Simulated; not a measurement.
# Ru2Te4, PBE: a self-consistent calculation at fixed positions

Program: an electronic-structure code (development build), plane waves with its own PAW datasets. The cell is strained, with displaced atoms. It was generated, and needn't be a real material.

## Input

Lengths are in Å, energies in eV and positions fractional. Keys for the starting density, mixing and convergence are left out.

```yaml
crystal:
  lattice:
    - [5.268185, 0.030039, 0.08638]
    - [0.036356, 6.384732, -0.110367]
    - [0.06549, -0.069136, 3.980113]
  atoms:
    - { symbol: Ru, position: [0.934995, 0.01069, 0.04784] }
    - { symbol: Ru, position: [0.480277, 0.468651, 0.495955] }
    - { symbol: Te, position: [0.209929, 0.358446, 0.074222] }
    - { symbol: Te, position: [0.800812, 0.615649, 0.0537] }
    - { symbol: Te, position: [0.672784, 0.149263, 0.455996] }
    - { symbol: Te, position: [0.29149, 0.861135, 0.488142] }
kpoints:
  mp_grid: { grid: [4, 3, 5], shift: [0.0, 0.0, 0.5] }
magnetization:
  spin_polarized: false
scf:
  occupations: { method: gaussian, width: 0.0354 }
  lower_state_search: "off"
hamiltonian:
  pseudopotentials: { kind: paw }
  xc: pbe
basis:
  ecutwfc: 420
```

## Result

- Free energy: -39675.5666 eV per cell, -6612.5944 eV per atom (its zero depends on the PAW datasets)
- Energy extrapolated to zero smearing: -39675.5659 eV per cell
- Valence electrons: 96
- k-points at the start of the run: 31
- Spin: not polarised

Electrons near each atom are the smooth valence density's integral over a sphere (radii in Å: Ru 1.40, Te 1.40). The spheres may overlap, only waves up to 11 Å⁻¹ are summed, and the values aren't ionic charges.

| Atom | Electrons |
|---|---|
| Ru 1 | 15.44 |
| Ru 2 | 15.74 |
| Te 3 | 14.38 |
| Te 4 | 14.22 |
| Te 5 | 14.67 |
| Te 6 | 14.17 |

Long-wave Fourier components of the smooth valence density, as its integral over the cell times exp(-iG·r), in electrons:

| h k l | d, Å | Re | Im |
|---|---|---|---|
| 0 1 0 | 6.381 | -1.70 | -5.83 |
| 1 0 0 | 5.266 | -3.12 | 2.38 |
| 1 1 0 | 4.086 | 14.0 | 7.81 |
| 1 -1 0 | 4.037 | 12.2 | 0.11 |
| 0 0 1 | 3.977 | -1.95 | -16.7 |
| 0 1 -1 | 3.429 | -1.54 | 0.45 |
| 0 1 1 | 3.323 | -7.95 | 1.24 |
| 1 0 1 | 3.225 | 33.1 | 3.45 |
| 0 2 0 | 3.191 | 14.1 | 2.81 |
| 1 0 -1 | 3.124 | 29.0 | 9.65 |
| 1 -1 1 | 2.903 | 25.5 | 2.71 |
| 1 1 1 | 2.855 | -21.0 | 0.47 |
| 1 1 -1 | 2.845 | -26.7 | -3.17 |
| 1 -1 -1 | 2.768 | 20.7 | 9.04 |

This state isn't known to be the ground state.
